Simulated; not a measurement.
# Sr2MoFeO6, PBEsol: a self-consistent calculation at fixed positions

Program: an electronic-structure code (development build), plane waves with its own PAW datasets. The cell matches entry 1526639 of the Crystallography Open Database, at 0.970 times its volume per atom.

## Input

Lengths are in Å, energies in eV and positions fractional. Keys for the starting density, mixing and convergence are left out.

```yaml
crystal:
  lattice:
    - [0.0, 5.517346, 0.0]
    - [5.517346, 0.0, 0.0]
    - [2.758673, 2.758673, -3.914436]
  atoms:
    - { symbol: Sr, position: [0.75, 0.25, 0.5] }
    - { symbol: Sr, position: [0.25, 0.75, 0.5] }
    - { symbol: Mo, position: [0.5, 0.5, 0.0] }
    - { symbol: Fe, position: [0.0, 0.0, 0.0] }
    - { symbol: O, position: [0.235, 0.235, 0.53] }
    - { symbol: O, position: [0.765, 0.765, 0.47] }
    - { symbol: O, position: [0.248, 0.248, 0.0] }
    - { symbol: O, position: [0.248, 0.752, 0.0] }
    - { symbol: O, position: [0.752, 0.752, 0.0] }
    - { symbol: O, position: [0.752, 0.248, 0.0] }
kpoints:
  mp_grid: { grid: [4, 4, 5], shift: [0.5, 0.5, 0.0] }
magnetization:
  spin_polarized: false
scf:
  occupations: { method: fermi_dirac }
  lower_state_search: "off"
hamiltonian:
  pseudopotentials: { kind: paw }
  xc: pbesol
basis:
  ecutwfc: 420
```

## Result

- Free energy: -19703.6779 eV per cell, -1970.3678 eV per atom (its zero depends on the PAW datasets)
- Energy extrapolated to zero smearing: -19703.6353 eV per cell
- Valence electrons: 86
- k-points at the start of the run: 26
- Spin: not polarised

Electrons near each atom are the smooth valence density's integral over a sphere (radii in Å: Sr 1.40, Mo 1.40, Fe 1.40, O 0.95). The spheres may overlap, only waves up to 11 Å⁻¹ are summed, and the values aren't ionic charges.

| Atom | Electrons |
|---|---|
| Sr 1 | 8.05 |
| Sr 2 | 8.05 |
| Mo 3 | 13.25 |
| Fe 4 | 17.12 |
| O 5 | 5.69 |
| O 6 | 5.69 |
| O 7 | 5.69 |
| O 8 | 5.69 |
| O 9 | 5.69 |
| O 10 | 5.69 |

Long-wave Fourier components of the smooth valence density, as its integral over the cell times exp(-iG·r), in electrons:

| h k l | d, Å | Re | Im |
|---|---|---|---|
| 0 1 0 | 4.510 | 4.45 | 0.00 |
| 1 0 0 | 4.510 | 4.45 | 0.00 |
| 0 1 1 | 4.510 | 4.45 | 0.00 |
| 1 0 1 | 4.510 | 4.45 | 0.00 |
| 0 0 1 | 3.914 | 20.4 | 0.00 |
| 1 1 1 | 3.901 | 20.3 | 0.00 |
| 1 -1 0 | 3.901 | 20.3 | 0.00 |
| 1 1 0 | 2.763 | 17.7 | 0.00 |
| 1 1 2 | 2.763 | 17.7 | 0.00 |
| 1 -1 1 | 2.763 | 17.7 | 0.00 |
| 1 -1 -1 | 2.763 | 17.7 | 0.00 |
| 0 2 1 | 2.759 | 17.5 | 0.00 |
| 2 0 1 | 2.759 | 17.5 | 0.00 |
| 0 1 2 | 2.359 | 2.16 | 0.00 |

This state isn't known to be the ground state.
